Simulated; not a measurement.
# B8Y4Ir12, PBE: a self-consistent calculation at fixed positions

Program: an electronic-structure code (development build), plane waves with its own PAW datasets. The cell is a slab in vacuum. It was generated, and needn't be a real material.

## Input

Lengths are in Å, energies in eV and positions fractional. Keys for the starting density, mixing and convergence are left out.

```yaml
crystal:
  lattice:
    - [3.182466, 0.0, 0.0]
    - [0.061309, 5.535993, 0.0]
    - [0.0, 0.0, 31.850435]
  atoms:
    - { symbol: B, position: [0.986329, 0.076357, 0.077225] }
    - { symbol: B, position: [0.947182, 0.551158, 0.230112] }
    - { symbol: B, position: [0.979715, 0.09328, 0.378635] }
    - { symbol: B, position: [0.996758, 0.577133, 0.529859] }
    - { symbol: B, position: [0.06745, 0.570957, 0.027485] }
    - { symbol: B, position: [0.001055, 0.04775, 0.178032] }
    - { symbol: B, position: [0.998935, 0.596616, 0.3249] }
    - { symbol: B, position: [0.045297, 0.09836, 0.482238] }
    - { symbol: "Y", position: [0.040053, 0.571166, 0.129337] }
    - { symbol: "Y", position: [0.009228, 0.055304, 0.281991] }
    - { symbol: "Y", position: [0.040253, 0.607785, 0.436255] }
    - { symbol: "Y", position: [0.002037, 0.10794, 0.576192] }
    - { symbol: Ir, position: [0.506993, 0.091364, 0.124692] }
    - { symbol: Ir, position: [0.506129, 0.577791, 0.280925] }
    - { symbol: Ir, position: [0.507196, 0.079184, 0.430271] }
    - { symbol: Ir, position: [0.568376, 0.57446, 0.585664] }
    - { symbol: Ir, position: [0.478831, 0.867985, 0.046907] }
    - { symbol: Ir, position: [0.447005, 0.332985, 0.19954] }
    - { symbol: Ir, position: [0.506326, 0.802616, 0.350558] }
    - { symbol: Ir, position: [0.455647, 0.344164, 0.504411] }
    - { symbol: Ir, position: [0.532737, 0.358131, 0.05161] }
    - { symbol: Ir, position: [0.501935, 0.783313, 0.201011] }
    - { symbol: Ir, position: [0.532032, 0.312376, 0.351707] }
    - { symbol: Ir, position: [0.545687, 0.834741, 0.505223] }
kpoints:
  mp_grid: { grid: [6, 3, 1], shift: [0.5, 0.0, 0.0] }
magnetization:
  spin_polarized: false
scf:
  occupations: { method: methfessel_paxton, width: 0.0893 }
  lower_state_search: "off"
hamiltonian:
  pseudopotentials: { kind: paw }
  xc: pbe
basis:
  ecutwfc: 420
```

## Result

- Free energy: -159873.5777 eV per cell, -6661.3991 eV per atom (its zero depends on the PAW datasets)
- Energy extrapolated to zero smearing: -159873.5766 eV per cell
- Valence electrons: 272
- k-points at the start of the run: 9
- Spin: not polarised

Electrons near each atom are the smooth valence density's integral over a sphere (radii in Å: B 1.15, Y 1.40, Ir 1.40). The spheres may overlap, only waves up to 11 Å⁻¹ are summed, and the values aren't ionic charges.

| Atom | Electrons |
|---|---|
| B 1 | 3.07 |
| B 2 | 3.11 |
| B 3 | 2.98 |
| B 4 | 3.03 |
| B 5 | 2.79 |
| B 6 | 2.83 |
| B 7 | 3.30 |
| B 8 | 3.11 |
| Y 9 | 8.92 |
| Y 10 | 8.89 |
| Y 11 | 8.92 |
| Y 12 | 8.87 |
| Ir 13 | 16.17 |
| Ir 14 | 16.41 |
| Ir 15 | 16.11 |
| Ir 16 | 15.74 |
| Ir 17 | 16.00 |
| Ir 18 | 16.23 |
| Ir 19 | 16.28 |
| Ir 20 | 16.37 |
| Ir 21 | 16.13 |
| Ir 22 | 16.25 |
| Ir 23 | 16.20 |
| Ir 24 | 16.21 |

Long-wave Fourier components of the smooth valence density, as its integral over the cell times exp(-iG·r), in electrons:

| h k l | d, Å | Re | Im |
|---|---|---|---|
| 0 0 1 | 31.850 | -48.9 | -126 |
| 0 0 2 | 15.925 | 33.6 | -30.2 |
| 0 0 3 | 10.617 | -22.7 | -11.6 |
| 0 0 4 | 7.963 | 6.65 | -38.6 |
| 0 0 5 | 6.370 | -1.83 | 1.15 |
| 0 1 0 | 5.536 | -5.91 | 0.94 |
| 0 1 1 | 5.454 | 5.00 | -4.28 |
| 0 1 -1 | 5.454 | 4.56 | -2.83 |
| 0 0 6 | 5.308 | 6.63 | -29.4 |
| 0 1 2 | 5.229 | 7.90 | -0.94 |
| 0 1 -2 | 5.229 | 13.5 | -12.9 |
| 0 1 3 | 4.909 | -21.3 | -20.7 |
| 0 1 -3 | 4.909 | 8.49 | 34.0 |
| 0 0 7 | 4.550 | -19.9 | -35.6 |

This state isn't known to be the ground state.
